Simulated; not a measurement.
# LuI2O2, a composed functional: a self-consistent calculation at fixed positions

Program: an electronic-structure code (development build), plane waves with its own PAW datasets. The cell is a crystal's, with a point defect. It was generated, and needn't be a real material.

## Input

Lengths are in Å, energies in eV and positions fractional. Keys for the starting density, mixing and convergence are left out.

```yaml
crystal:
  lattice:
    - [3.955718, -0.029787, -0.000214]
    - [-0.029787, 3.92811, 0.039006]
    - [-0.00051, 0.092892, 9.347935]
  atoms:
    - { symbol: Lu, position: [0.245054, 0.247643, 0.625107] }
    - { symbol: I, position: [0.289715, 0.270139, 0.177148] }
    - { symbol: I, position: [0.643864, 0.720868, 0.794351] }
    - { symbol: O, position: [0.732928, 0.370647, 0.518133] }
    - { symbol: O, position: [0.225153, 0.732643, 0.511577] }
kpoints:
  mp_grid: { grid: [5, 5, 2], shift: [0.5, 0.0, 0.5] }
magnetization:
  spin_polarized: false
scf:
  occupations: { method: fermi_dirac, width: 0.0381 }
  lower_state_search: "off"
hamiltonian:
  pseudopotentials: { kind: paw }
  xc: { exchange: { rpw86: 0.29, b88: 0.71 }, correlation: pbe }
basis:
  ecutwfc: 420
```

## Result

- Free energy: -31003.5018 eV per cell, -6200.7004 eV per atom (its zero depends on the PAW datasets)
- Energy extrapolated to zero smearing: -31003.4766 eV per cell
- Valence electrons: 71
- k-points at the start of the run: 25
- Spin: not polarised

Electrons near each atom are the smooth valence density's integral over a sphere (radii in Å: Lu 1.40, I 1.40, O 0.95). The spheres may overlap, only waves up to 11 Å⁻¹ are summed, and the values aren't ionic charges.

| Atom | Electrons |
|---|---|
| Lu 1 | 22.99 |
| I 2 | 14.83 |
| I 3 | 15.13 |
| O 4 | 5.42 |
| O 5 | 5.43 |

Long-wave Fourier components of the smooth valence density, as its integral over the cell times exp(-iG·r), in electrons:

| h k l | d, Å | Re | Im |
|---|---|---|---|
| 0 0 1 | 9.347 | -17.0 | 18.8 |
| 0 0 2 | 4.673 | -8.88 | -26.2 |
| 1 0 0 | 3.955 | -9.86 | -21.7 |
| 0 1 0 | 3.927 | -7.55 | -18.1 |
| 0 1 1 | 3.647 | -5.52 | 9.11 |
| 1 0 1 | 3.643 | -9.68 | 6.83 |
| 1 0 -1 | 3.643 | 1.85 | 14.9 |
| 0 1 -1 | 3.595 | 10.3 | 11.0 |
| 0 0 3 | 3.115 | -13.9 | 9.83 |
| 0 1 2 | 3.036 | -31.8 | -0.68 |
| 1 0 2 | 3.019 | -21.8 | -2.74 |
| 1 0 -2 | 3.019 | 36.1 | 1.01 |
| 0 1 -2 | 2.978 | 29.2 | -1.72 |
| 1 -1 0 | 2.808 | 27.3 | 0.10 |

This state isn't known to be the ground state.
